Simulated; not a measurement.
# Cu4Ge2, PBE with spin-orbit coupling: a self-consistent calculation at fixed positions

Program: an electronic-structure code (development build), plane waves with its own PAW datasets. The cell is a known structure type with other elements put in, at an estimated volume. It was generated, and needn't be a real material.

## Input

Lengths are in Å, energies in eV and positions fractional. Keys for the starting density, mixing and convergence are left out.

```yaml
crystal:
  lattice:
    - [3.693931, 0.0, 0.0]
    - [0.0, 3.693931, 0.0]
    - [0.0, 0.0, 5.636206]
  atoms:
    - { symbol: Cu, position: [0.0, 0.0, 0.0] }
    - { symbol: Cu, position: [0.5, 0.5, 0.0] }
    - { symbol: Cu, position: [0.0, 0.5, 0.27] }
    - { symbol: Cu, position: [0.5, 0.0, 0.73] }
    - { symbol: Ge, position: [0.0, 0.5, 0.7] }
    - { symbol: Ge, position: [0.5, 0.0, 0.3] }
kpoints:
  mp_grid: { grid: [5, 5, 3], shift: [0.0, 0.0, 0.0] }
magnetization:
  noncollinear: true
  spin_orbit: true
scf:
  occupations: { method: fermi_dirac, width: 0.0415 }
hamiltonian:
  pseudopotentials: { kind: paw_fr }
  xc: pbe
basis:
  ecutwfc: 420
```

## Result

- Free energy: -35091.4225 eV per cell, -5848.5704 eV per atom (its zero depends on the PAW datasets)
- Energy extrapolated to zero smearing: -35091.4095 eV per cell
- Valence electrons: 104
- k-points at the start of the run: 12
- Spin: spinor wavefunctions, with every site's spin moment under 0.01 μB

Electrons near each atom are the smooth valence density's integral over a sphere (radii in Å: Cu 1.40, Ge 1.40). The spheres may overlap, only waves up to 11 Å⁻¹ are summed, and the values aren't ionic charges.

| Atom | Electrons |
|---|---|
| Cu 1 | 19.20 |
| Cu 2 | 19.20 |
| Cu 3 | 19.02 |
| Cu 4 | 19.02 |
| Ge 5 | 13.19 |
| Ge 6 | 13.19 |

Long-wave Fourier components of the smooth valence density, as its integral over the cell times exp(-iG·r), in electrons:

| h k l | d, Å | Re | Im |
|---|---|---|---|
| 0 0 1 | 5.636 | 22.9 | 0.00 |
| 0 1 1 | 3.090 | 0.00 | 10.6 |
| 0 1 -1 | 3.090 | 0.00 | -10.6 |
| 1 0 1 | 3.090 | 0.00 | -10.6 |
| 1 0 -1 | 3.090 | 0.00 | 10.6 |
| 0 0 2 | 2.818 | -14.1 | 0.00 |
| 1 1 0 | 2.612 | -17.7 | 0.00 |
| 1 -1 0 | 2.612 | -17.7 | 0.00 |
| 1 1 1 | 2.370 | 33.9 | 0.00 |
| 1 1 -1 | 2.370 | 33.9 | 0.00 |
| 1 -1 1 | 2.370 | 33.9 | 0.00 |
| 1 -1 -1 | 2.370 | 33.9 | 0.00 |
| 0 1 2 | 2.240 | 0.00 | 3.23 |
| 0 1 -2 | 2.240 | 0.00 | -3.23 |

This state isn't known to be the ground state.
